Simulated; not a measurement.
# I2F2Cl2, r2SCAN: a self-consistent calculation at fixed positions

Program: an electronic-structure code (development build), plane waves with its own PAW datasets. The cell is a known structure type with other elements put in, at an estimated volume. It was generated, and needn't be a real material.

## Input

Lengths are in Å, energies in eV and positions fractional. Keys for the starting density, mixing and convergence are left out.

```yaml
crystal:
  lattice:
    - [4.352067, 0.0, 0.0]
    - [0.0, 4.352067, 0.0]
    - [0.0, 0.0, 7.339308]
  atoms:
    - { symbol: I, position: [0.25, 0.25, 0.2015] }
    - { symbol: I, position: [0.75, 0.75, 0.7985] }
    - { symbol: F, position: [0.75, 0.25, 0.0] }
    - { symbol: F, position: [0.25, 0.75, 0.0] }
    - { symbol: Cl, position: [0.25, 0.25, 0.6429] }
    - { symbol: Cl, position: [0.75, 0.75, 0.3571] }
kpoints:
  mp_grid: { grid: [4, 4, 3], shift: [0.5, 0.5, 0.0] }
magnetization:
  spin_polarized: false
scf:
  occupations: { method: fermi_dirac }
  lower_state_search: "off"
hamiltonian:
  pseudopotentials: { kind: paw }
  xc: r2scan
basis:
  ecutwfc: 500
```

## Result

- Free energy: -18836.6190 eV per cell, -3139.4365 eV per atom (its zero depends on the PAW datasets)
- Energy extrapolated to zero smearing: -18836.4625 eV per cell
- Valence electrons: 62
- k-points at the start of the run: 6
- Spin: not polarised

Electrons near each atom are the smooth valence density's integral over a sphere (radii in Å: I 1.40, F 0.96, Cl 1.28). The spheres may overlap, only waves up to 11 Å⁻¹ are summed, and the values aren't ionic charges.

| Atom | Electrons |
|---|---|
| I 1 | 14.63 |
| I 2 | 14.63 |
| F 3 | 6.58 |
| F 4 | 6.58 |
| Cl 5 | 5.99 |
| Cl 6 | 5.99 |

Long-wave Fourier components of the smooth valence density, as its integral over the cell times exp(-iG·r), in electrons:

| h k l | d, Å | Re | Im |
|---|---|---|---|
| 0 0 1 | 7.339 | 14.8 | 0.00 |
| 0 1 1 | 3.743 | -15.3 | 0.00 |
| 0 1 -1 | 3.743 | 15.3 | 0.00 |
| 1 0 1 | 3.743 | -15.3 | 0.00 |
| 1 0 -1 | 3.743 | 15.3 | 0.00 |
| 0 0 2 | 3.670 | -8.99 | 0.00 |
| 1 1 0 | 3.077 | -16.4 | 0.00 |
| 1 -1 0 | 3.077 | 16.4 | 0.00 |
| 1 1 1 | 2.838 | 8.82 | 0.00 |
| 1 1 -1 | 2.838 | 8.82 | 0.00 |
| 1 -1 1 | 2.838 | -8.82 | 0.00 |
| 1 -1 -1 | 2.838 | -8.82 | 0.00 |
| 0 1 2 | 2.805 | -16.8 | 0.00 |
| 0 1 -2 | 2.805 | 16.8 | 0.00 |

This state isn't known to be the ground state.
